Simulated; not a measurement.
# Mo4S8Al, PBE: a self-consistent calculation at fixed positions

Program: an electronic-structure code (development build), plane waves with its own PAW datasets. The cell is a slab in vacuum. It was generated, and needn't be a real material.

## Input

Lengths are in Å, energies in eV and positions fractional. Keys for the starting density, mixing and convergence are left out.

```yaml
crystal:
  lattice:
    - [6.788414, 0.0, 0.0]
    - [3.303234, 5.900451, 0.0]
    - [0.0, 0.0, 21.42463752]
  atoms:
    - { symbol: Mo, position: [0.418543, 0.471567, 0.40164256] }
    - { symbol: S, position: [0.773618, 0.768516, 0.4539275] }
    - { symbol: S, position: [0.21441, 0.792995, 0.46877744] }
    - { symbol: S, position: [0.736839, 0.25905, 0.45236616] }
    - { symbol: S, position: [0.88623, 0.914651, 0.58674533] }
    - { symbol: Al, position: [0.24653, 0.214856, 0.56774444] }
    - { symbol: S, position: [0.904686, 0.383476, 0.59833769] }
    - { symbol: S, position: [0.409617, 0.907433, 0.60549861] }
    - { symbol: S, position: [0.269037, 0.256585, 0.45521572] }
    - { symbol: S, position: [0.390727, 0.437101, 0.6076621] }
    - { symbol: Mo, position: [0.838891, 0.463889, 0.3923379] }
    - { symbol: Mo, position: [0.448811, 0.840191, 0.39958272] }
    - { symbol: Mo, position: [0.586133, 0.559689, 0.50861695] }
kpoints:
  mp_grid: { grid: [3, 3, 1], shift: [0.5, 0.0, 0.0] }
magnetization:
  spin_polarized: false
scf:
  occupations: { method: fermi_dirac }
hamiltonian:
  pseudopotentials: { kind: paw }
  xc: pbe
basis:
  ecutwfc: 420
efield:
  axis: 3
  dipole_correction: true
```

## Result

- Free energy: -27573.0973 eV per cell, -2121.0075 eV per atom (its zero depends on the PAW datasets)
- Energy extrapolated to zero smearing: -27572.8698 eV per cell
- Valence electrons: 107
- k-points at the start of the run: 5
- Spin: not polarised

Electrons near each atom are the smooth valence density's integral over a sphere (radii in Å: Mo 1.40, S 1.32, Al 1.40). The spheres may overlap, only waves up to 11 Å⁻¹ are summed, and the values aren't ionic charges.

| Atom | Electrons |
|---|---|
| Mo 1 | 12.88 |
| S 2 | 5.46 |
| S 3 | 5.49 |
| S 4 | 5.94 |
| S 5 | 4.74 |
| Al 6 | 2.87 |
| S 7 | 5.21 |
| S 8 | 5.27 |
| S 9 | 5.35 |
| S 10 | 5.05 |
| Mo 11 | 12.79 |
| Mo 12 | 12.80 |
| Mo 13 | 12.75 |

Long-wave Fourier components of the smooth valence density, as its integral over the cell times exp(-iG·r), in electrons:

| h k l | d, Å | Re | Im |
|---|---|---|---|
| 0 0 1 | 21.425 | -91.4 | -15.1 |
| 0 0 2 | 10.712 | 52.4 | 24.7 |
| 0 0 3 | 7.141 | -8.26 | -26.0 |
| 1 0 0 | 5.923 | -24.7 | 5.09 |
| 0 1 0 | 5.901 | -25.8 | 7.63 |
| 1 1 0 | 5.845 | 8.69 | -23.1 |
| 1 0 1 | 5.709 | 23.3 | 2.50 |
| 1 0 -1 | 5.709 | 19.2 | -12.3 |
| 0 1 1 | 5.689 | 25.1 | 2.30 |
| 0 1 -1 | 5.689 | 18.7 | -16.1 |
| 1 1 1 | 5.639 | -16.0 | 18.4 |
| 1 1 -1 | 5.639 | -0.73 | 20.4 |
| 0 0 4 | 5.356 | -23.1 | 19.8 |
| 1 0 2 | 5.184 | -15.3 | -7.58 |

This state isn't known to be the ground state.
